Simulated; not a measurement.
# S3Nd3Si4, PBE: a self-consistent calculation at fixed positions

Program: an electronic-structure code (development build), plane waves with its own PAW datasets. The cell is a stack of two films. It was generated, and needn't be a real material.

## Input

Lengths are in Å, energies in eV and positions fractional. Keys for the starting density, mixing and convergence are left out.

```yaml
crystal:
  lattice:
    - [3.928085, -0.000536, -7.0e-06]
    - [1.964507, -3.401643, 0.000721]
    - [-3.0e-05, -0.003629, 17.035112]
  atoms:
    - { symbol: S, position: [0.373008, 0.974915, 0.13934] }
    - { symbol: S, position: [0.676687, 0.322617, 0.352363] }
    - { symbol: S, position: [0.019223, 0.622578, 0.543296] }
    - { symbol: Nd, position: [0.611687, 0.305729, 0.054305] }
    - { symbol: Nd, position: [0.010867, 0.578498, 0.247101] }
    - { symbol: Nd, position: [0.29459, 0.981846, 0.446102] }
    - { symbol: Si, position: [0.568729, 0.763027, 0.688358] }
    - { symbol: Si, position: [0.953339, 0.139781, 0.858191] }
    - { symbol: Si, position: [0.932643, 0.077931, 0.73233] }
    - { symbol: Si, position: [0.317652, 0.399926, 0.90448] }
kpoints:
  mp_grid: { grid: [5, 5, 1], shift: [0.0, 0.0, 0.5] }
magnetization:
  spin_polarized: false
scf:
  occupations: { method: fermi_dirac }
  lower_state_search: "off"
hamiltonian:
  pseudopotentials: { kind: paw }
  xc: pbe
basis:
  ecutwfc: 420
```

## Result

- Free energy: -27246.1425 eV per cell, -2724.6143 eV per atom (its zero depends on the PAW datasets)
- Energy extrapolated to zero smearing: -27245.2843 eV per cell
- Valence electrons: 76
- k-points at the start of the run: 13
- Spin: not polarised

Electrons near each atom are the smooth valence density's integral over a sphere (radii in Å: S 1.32, Nd 1.40, Si 1.40). The spheres may overlap, only waves up to 11 Å⁻¹ are summed, and the values aren't ionic charges.

| Atom | Electrons |
|---|---|
| S 1 | 5.59 |
| S 2 | 5.51 |
| S 3 | 5.28 |
| Nd 4 | 11.73 |
| Nd 5 | 11.59 |
| Nd 6 | 11.61 |
| Si 7 | 3.23 |
| Si 8 | 3.63 |
| Si 9 | 3.64 |
| Si 10 | 3.49 |

Long-wave Fourier components of the smooth valence density, as its integral over the cell times exp(-iG·r), in electrons:

| h k l | d, Å | Re | Im |
|---|---|---|---|
| 0 0 1 | 17.035 | -1.46 | -17.7 |
| 0 0 2 | 8.518 | 3.88 | -0.07 |
| 0 0 3 | 5.678 | -3.38 | -7.97 |
| 0 0 4 | 4.259 | 6.21 | -0.12 |
| 0 0 5 | 3.407 | -4.93 | -13.5 |
| 1 1 0 | 3.402 | -0.04 | -0.37 |
| 0 1 0 | 3.401 | -1.23 | -4.26 |
| 1 0 0 | 3.401 | 0.06 | -2.50 |
| 1 1 1 | 3.336 | 7.65 | 12.1 |
| 1 1 -1 | 3.336 | 5.36 | 3.19 |
| 0 1 1 | 3.336 | -5.34 | -4.74 |
| 1 0 -1 | 3.336 | -4.90 | 7.60 |
| 1 0 1 | 3.335 | -7.56 | 6.97 |
| 0 1 -1 | 3.335 | -4.82 | -13.7 |

This state isn't known to be the ground state.
